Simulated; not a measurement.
# Ag4Se8Al4, PBE: a self-consistent calculation at fixed positions

Program: an electronic-structure code (development build), plane waves with its own PAW datasets. The cell is a slab in vacuum. It was generated, and needn't be a real material.

## Input

Lengths are in Å, energies in eV and positions fractional. Keys for the starting density, mixing and convergence are left out.

```yaml
crystal:
  lattice:
    - [6.948377, 0.0, 0.0]
    - [2.629658, 5.462448, 0.0]
    - [0.0, 0.0, 18.571865]
  atoms:
    - { symbol: Ag, position: [0.043322, 0.98149, 0.025616] }
    - { symbol: Ag, position: [0.494709, 0.738868, 0.307938] }
    - { symbol: Ag, position: [0.650435, 0.673302, 0.082827] }
    - { symbol: Ag, position: [0.139458, 0.431985, 0.379084] }
    - { symbol: Se, position: [0.973298, 0.301259, 0.132342] }
    - { symbol: Se, position: [0.443862, 0.005646, 0.418822] }
    - { symbol: Se, position: [0.344122, 0.595006, 0.059377] }
    - { symbol: Se, position: [0.828066, 0.297071, 0.335125] }
    - { symbol: Se, position: [0.158453, 0.691984, 0.274213] }
    - { symbol: Se, position: [0.660551, 0.388009, 0.564375] }
    - { symbol: Se, position: [0.612536, 0.004096, 0.189001] }
    - { symbol: Se, position: [0.09193, 0.713152, 0.475299] }
    - { symbol: Al, position: [0.276995, 0.379742, 0.155802] }
    - { symbol: Al, position: [0.703552, 0.148423, 0.45351] }
    - { symbol: Al, position: [0.901192, 0.073293, 0.24962] }
    - { symbol: Al, position: [0.352861, 0.775346, 0.524043] }
kpoints:
  mp_grid: { grid: [3, 4, 1], shift: [0.5, 0.5, 0.0] }
magnetization:
  spin_polarized: false
scf:
  occupations: { method: fermi_dirac }
  lower_state_search: "off"
hamiltonian:
  pseudopotentials: { kind: paw }
  xc: pbe
basis:
  ecutwfc: 420
```

## Result

- Free energy: -76268.6235 eV per cell, -4766.7890 eV per atom (its zero depends on the PAW datasets)
- Energy extrapolated to zero smearing: -76268.6080 eV per cell
- Valence electrons: 216
- k-points at the start of the run: 6
- Spin: not polarised

Electrons near each atom are the smooth valence density's integral over a sphere (radii in Å: Ag 1.40, Se 1.40, Al 1.40). The spheres may overlap, only waves up to 11 Å⁻¹ are summed, and the values aren't ionic charges.

| Atom | Electrons |
|---|---|
| Ag 1 | 17.96 |
| Ag 2 | 18.03 |
| Ag 3 | 18.06 |
| Ag 4 | 18.14 |
| Se 5 | 15.09 |
| Se 6 | 15.11 |
| Se 7 | 15.19 |
| Se 8 | 15.31 |
| Se 9 | 15.20 |
| Se 10 | 14.95 |
| Se 11 | 15.02 |
| Se 12 | 15.19 |
| Al 13 | 2.03 |
| Al 14 | 1.88 |
| Al 15 | 2.69 |
| Al 16 | 2.05 |

Long-wave Fourier components of the smooth valence density, as its integral over the cell times exp(-iG·r), in electrons:

| h k l | d, Å | Re | Im |
|---|---|---|---|
| 0 0 1 | 18.572 | -12.6 | -114 |
| 0 0 2 | 9.286 | 24.7 | -4.60 |
| 1 0 0 | 6.261 | 0.52 | -5.19 |
| 0 0 3 | 6.191 | 20.4 | -39.9 |
| 1 0 1 | 5.933 | 0.68 | 6.03 |
| 1 0 -1 | 5.933 | 13.7 | 5.72 |
| 0 1 0 | 5.462 | -17.2 | 22.7 |
| 1 1 0 | 5.451 | 22.2 | -17.8 |
| 0 1 1 | 5.240 | 29.5 | 15.2 |
| 0 1 -1 | 5.240 | -1.54 | 6.94 |
| 1 1 1 | 5.230 | 0.69 | -7.48 |
| 1 1 -1 | 5.230 | 24.0 | -26.3 |
| 1 0 2 | 5.191 | 38.5 | -1.87 |
| 1 0 -2 | 5.191 | -19.0 | -17.5 |

This state isn't known to be the ground state.
